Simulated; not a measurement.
# Cs2O4N8C2, PBE: a self-consistent calculation at fixed positions

Program: an electronic-structure code (development build), plane waves with its own PAW datasets. The cell is disordered. It was generated, and needn't be a real material.

## Input

Lengths are in Å, energies in eV and positions fractional. Keys for the starting density, mixing and convergence are left out.

```yaml
crystal:
  lattice:
    - [6.630287, -0.531398, 0.061853]
    - [1.139046, 5.59737, 0.285968]
    - [-0.093278, 0.243219, 7.140037]
  atoms:
    - { symbol: Cs, position: [0.001654, 0.45349, 0.159308] }
    - { symbol: Cs, position: [0.25791, 0.810933, 0.654617] }
    - { symbol: O, position: [0.389612, 0.246144, 0.405044] }
    - { symbol: O, position: [0.571825, 0.829508, 0.251848] }
    - { symbol: O, position: [0.787281, 0.950084, 0.482782] }
    - { symbol: O, position: [0.455579, 0.542668, 0.209753] }
    - { symbol: "N", position: [0.696079, 0.93065, 0.773307] }
    - { symbol: "N", position: [0.607184, 0.504048, 0.446136] }
    - { symbol: "N", position: [0.717411, 0.528387, 0.792923] }
    - { symbol: "N", position: [0.900333, 0.998225, 0.96225] }
    - { symbol: "N", position: [0.851448, 0.610323, 0.555451] }
    - { symbol: "N", position: [0.57616, 0.704423, 0.994708] }
    - { symbol: "N", position: [0.341875, 0.24159, 0.88818] }
    - { symbol: "N", position: [0.641305, 0.228367, 0.917677] }
    - { symbol: C, position: [0.588839, 0.208976, 0.198374] }
    - { symbol: C, position: [0.743887, 0.238551, 0.626057] }
kpoints:
  mp_grid: { grid: [3, 3, 3], shift: [0.0, 0.5, 0.5] }
magnetization:
  spin_polarized: false
scf:
  occupations: { method: fermi_dirac }
  lower_state_search: "off"
hamiltonian:
  pseudopotentials: { kind: paw }
  xc: pbe
basis:
  ecutwfc: 420
```

## Result

- Free energy: -17132.7935 eV per cell, -1070.7996 eV per atom (its zero depends on the PAW datasets)
- Energy extrapolated to zero smearing: -17132.5745 eV per cell
- Valence electrons: 90
- k-points at the start of the run: 14
- Spin: not polarised

Electrons near each atom are the smooth valence density's integral over a sphere (radii in Å: Cs 1.40, O 0.95, N 1.02, C 1.06). The spheres may overlap, only waves up to 11 Å⁻¹ are summed, and the values aren't ionic charges.

| Atom | Electrons |
|---|---|
| Cs 1 | 6.69 |
| Cs 2 | 6.69 |
| O 3 | 5.27 |
| O 4 | 5.21 |
| O 5 | 5.25 |
| O 6 | 5.25 |
| N 7 | 4.20 |
| N 8 | 4.21 |
| N 9 | 4.27 |
| N 10 | 4.20 |
| N 11 | 4.22 |
| N 12 | 4.18 |
| N 13 | 4.17 |
| N 14 | 4.26 |
| C 15 | 2.94 |
| C 16 | 3.00 |

Long-wave Fourier components of the smooth valence density, as its integral over the cell times exp(-iG·r), in electrons:

| h k l | d, Å | Re | Im |
|---|---|---|---|
| 0 0 1 | 7.120 | -0.72 | -0.40 |
| 1 0 0 | 6.602 | -19.0 | 20.6 |
| 0 1 0 | 5.658 | -3.97 | 1.10 |
| 1 0 -1 | 4.881 | 3.85 | -7.49 |
| 1 0 1 | 4.802 | -5.12 | 6.14 |
| 0 1 1 | 4.618 | -2.07 | 4.26 |
| 1 1 0 | 4.581 | -1.38 | 4.24 |
| 0 1 -1 | 4.263 | 1.12 | -12.0 |
| 1 -1 0 | 4.059 | 6.94 | 0.76 |
| 1 1 1 | 3.953 | 0.47 | 2.50 |
| 1 1 -1 | 3.759 | 0.48 | -6.46 |
| 1 -1 -1 | 3.636 | -8.08 | 10.5 |
| 0 0 2 | 3.560 | 0.80 | 3.39 |
| 1 -1 1 | 3.426 | 7.45 | 3.13 |

This state isn't known to be the ground state.
